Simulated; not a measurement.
# Si4Ca2Os4, BLYP: a self-consistent calculation at fixed positions

Program: an electronic-structure code (development build), plane waves with its own PAW datasets. The cell is disordered. It was generated, and needn't be a real material.

## Input

Lengths are in Å, energies in eV and positions fractional. Keys for the starting density, mixing and convergence are left out.

```yaml
crystal:
  lattice:
    - [5.075261, 1.084258, 0.784299]
    - [-0.19128, 7.090479, -0.859424]
    - [-0.151127, 0.719449, 4.582027]
  atoms:
    - { symbol: Si, position: [0.384695, 0.234205, 0.355881] }
    - { symbol: Si, position: [0.046683, 0.691041, 0.420055] }
    - { symbol: Si, position: [0.986269, 0.346274, 0.240639] }
    - { symbol: Si, position: [0.268185, 0.294514, 0.826869] }
    - { symbol: Ca, position: [0.569076, 0.894454, 0.542071] }
    - { symbol: Ca, position: [0.174738, 0.986549, 0.116962] }
    - { symbol: Os, position: [0.783478, 0.555892, 0.825705] }
    - { symbol: Os, position: [0.550043, 0.527321, 0.362849] }
    - { symbol: Os, position: [0.703093, 0.150185, 0.923291] }
    - { symbol: Os, position: [0.257921, 0.631328, 0.860408] }
kpoints:
  mp_grid: { grid: [4, 3, 4], shift: [0.5, 0.0, 0.5] }
magnetization:
  spin_polarized: false
scf:
  occupations: { method: fermi_dirac }
  lower_state_search: "off"
hamiltonian:
  pseudopotentials: { kind: paw }
  xc: blyp
basis:
  ecutwfc: 420
```

## Result

- Free energy: -51834.2446 eV per cell, -5183.4245 eV per atom (its zero depends on the PAW datasets)
- Energy extrapolated to zero smearing: -51834.1078 eV per cell
- Valence electrons: 100
- k-points at the start of the run: 24
- Spin: not polarised

Electrons near each atom are the smooth valence density's integral over a sphere (radii in Å: Si 1.40, Ca 1.40, Os 1.40). The spheres may overlap, only waves up to 11 Å⁻¹ are summed, and the values aren't ionic charges.

| Atom | Electrons |
|---|---|
| Si 1 | 4.11 |
| Si 2 | 3.70 |
| Si 3 | 3.85 |
| Si 4 | 4.01 |
| Ca 5 | 8.88 |
| Ca 6 | 8.98 |
| Os 7 | 14.97 |
| Os 8 | 15.06 |
| Os 9 | 14.84 |
| Os 10 | 15.09 |

Long-wave Fourier components of the smooth valence density, as its integral over the cell times exp(-iG·r), in electrons:

| h k l | d, Å | Re | Im |
|---|---|---|---|
| 0 1 0 | 7.051 | -16.7 | 6.54 |
| 1 0 0 | 5.126 | -14.9 | 7.72 |
| 0 0 1 | 4.589 | 12.7 | 10.6 |
| 1 1 0 | 4.497 | 12.7 | -3.56 |
| 0 1 1 | 3.868 | -2.02 | -13.5 |
| 1 -1 0 | 3.866 | -5.66 | -2.54 |
| 0 1 -1 | 3.825 | 8.92 | -1.02 |
| 1 0 1 | 3.694 | 4.48 | 0.95 |
| 0 2 0 | 3.526 | 16.8 | -22.7 |
| 1 1 1 | 3.452 | 2.29 | 0.04 |
| 1 0 -1 | 3.197 | 17.7 | -4.26 |
| 1 2 0 | 3.146 | -0.35 | 6.20 |
| 1 -1 1 | 3.118 | -17.6 | -19.5 |
| 1 1 -1 | 3.016 | 16.9 | 11.6 |

This state isn't known to be the ground state.
